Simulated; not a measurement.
# Se2Pt, BLYP with spin-orbit coupling: a self-consistent calculation at fixed positions

Program: an electronic-structure code (development build), plane waves with its own PAW datasets. The cell is strained, with displaced atoms. It was generated, and needn't be a real material.

## Input

Lengths are in Å, energies in eV and positions fractional. Keys for the starting density, mixing and convergence are left out.

```yaml
crystal:
  lattice:
    - [3.879043, 0.00359, -0.109817]
    - [-1.936412, 3.157876, 0.081171]
    - [-0.148216, 0.040929, 5.05559]
  atoms:
    - { symbol: Se, position: [0.349958, 0.677918, 0.248295] }
    - { symbol: Se, position: [0.672484, 0.33025, 0.743341] }
    - { symbol: Pt, position: [0.992819, 0.991448, 0.007555] }
kpoints:
  mp_grid: { grid: [5, 6, 4], shift: [0.5, 0.0, 0.5] }
magnetization:
  noncollinear: true
  spin_orbit: true
scf:
  occupations: { method: fermi_dirac }
hamiltonian:
  pseudopotentials: { kind: paw_fr }
  xc: blyp
basis:
  ecutwfc: 420
```

## Result

- Free energy: -23545.5469 eV per cell, -7848.5156 eV per atom (its zero depends on the PAW datasets)
- Energy extrapolated to zero smearing: -23545.5338 eV per cell
- Valence electrons: 50
- k-points at the start of the run: 60
- Spin: spinor wavefunctions, with every site's spin moment under 0.01 μB

Electrons near each atom are the smooth valence density's integral over a sphere (radii in Å: Se 1.40, Pt 1.40). The spheres may overlap, only waves up to 11 Å⁻¹ are summed, and the values aren't ionic charges.

| Atom | Electrons |
|---|---|
| Se 1 | 15.14 |
| Se 2 | 15.07 |
| Pt 3 | 17.16 |

Long-wave Fourier components of the smooth valence density, as its integral over the cell times exp(-iG·r), in electrons:

| h k l | d, Å | Re | Im |
|---|---|---|---|
| 0 0 1 | 5.049 | 14.3 | -0.70 |
| 1 0 0 | 3.307 | -0.41 | 1.38 |
| 1 -1 0 | 3.299 | 0.05 | 0.42 |
| 0 1 0 | 3.159 | 0.98 | 0.87 |
| 1 -1 -1 | 2.838 | -7.57 | 1.67 |
| 1 0 -1 | 2.819 | 27.9 | -0.76 |
| 1 0 1 | 2.716 | -7.26 | 0.74 |
| 0 1 1 | 2.698 | 27.8 | 0.07 |
| 1 -1 1 | 2.692 | 27.2 | -0.88 |
| 0 1 -1 | 2.659 | -8.09 | 1.88 |
| 0 0 2 | 2.524 | -10.2 | -1.86 |
| 1 -1 -2 | 2.063 | 15.3 | -0.25 |
| 1 0 -2 | 2.047 | 14.5 | -0.02 |
| 0 1 2 | 1.988 | 12.9 | -0.07 |

This state isn't known to be the ground state.
